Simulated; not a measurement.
# PdGa2, PBE: a self-consistent calculation at fixed positions

Program: an electronic-structure code (development build), plane waves with its own PAW datasets. The system is an isolated atom, molecule or cluster in a periodic box.

## Input

Lengths are in Å, energies in eV and positions fractional. Keys for the starting density, mixing and convergence are left out.

```yaml
crystal:
  lattice:
    - [12.071941, 0.0, 0.0]
    - [0.0, 11.723936, 0.0]
    - [0.0, 0.0, 13.149433]
  atoms:
    - { symbol: Pd, position: [0.576692038, 0.46964931, 0.484409718], spin: 1 }
    - { symbol: Ga, position: [0.423307962, 0.435873164, 0.388621251] }
    - { symbol: Ga, position: [0.495306465, 0.564126836, 0.611378749] }
kpoints:
  mp_grid: { grid: [1, 1, 1], shift: [0.0, 0.0, 0.0] }
magnetization:
  spin_polarized: true
scf:
  occupations: { method: cold, width: 0.0116 }
hamiltonian:
  pseudopotentials: { kind: paw }
  xc: pbe
basis:
  ecutwfc: 420
```

## Result

- Free energy: -14535.2391 eV per cell, -4845.0797 eV per atom (its zero depends on the PAW datasets)
- Energy extrapolated to zero smearing: -14535.2391 eV per cell
- Valence electrons: 44
- k-points at the start of the run: 1
- Spin: collinear, with every site's spin moment under 0.01 μB

Electrons near each atom are the smooth valence density's integral over a sphere (radii in Å: Pd 1.40, Ga 1.40). The spheres may overlap, only waves up to 11 Å⁻¹ are summed, and the values aren't ionic charges.

| Atom | Electrons |
|---|---|
| Pd 1 | 17.39 |
| Ga 2 | 11.81 |
| Ga 3 | 11.86 |

Long-wave Fourier components of the smooth valence density, as its integral over the cell times exp(-iG·r), in electrons:

| h k l | d, Å | Re | Im |
|---|---|---|---|
| 0 0 1 | 13.149 | -36.9 | -1.73 |
| 1 0 0 | 12.072 | -39.2 | 1.93 |
| 0 1 0 | 11.724 | -40.3 | -3.31 |
| 1 0 1 | 8.893 | 30.1 | -2.77 |
| 1 0 -1 | 8.893 | 35.4 | -3.85 |
| 0 1 1 | 8.751 | 27.4 | 4.91 |
| 0 1 -1 | 8.751 | 40.5 | 1.57 |
| 1 1 0 | 8.410 | 35.4 | 0.10 |
| 1 -1 0 | 8.410 | 36.5 | -4.47 |
| 1 1 1 | 7.085 | -21.8 | 1.84 |
| 1 1 -1 | 7.085 | -38.4 | 0.19 |
| 1 -1 1 | 7.085 | -33.9 | 3.76 |
| 1 -1 -1 | 7.085 | -26.7 | 7.80 |
| 0 0 2 | 6.575 | 20.0 | 3.22 |

This state isn't known to be the ground state.
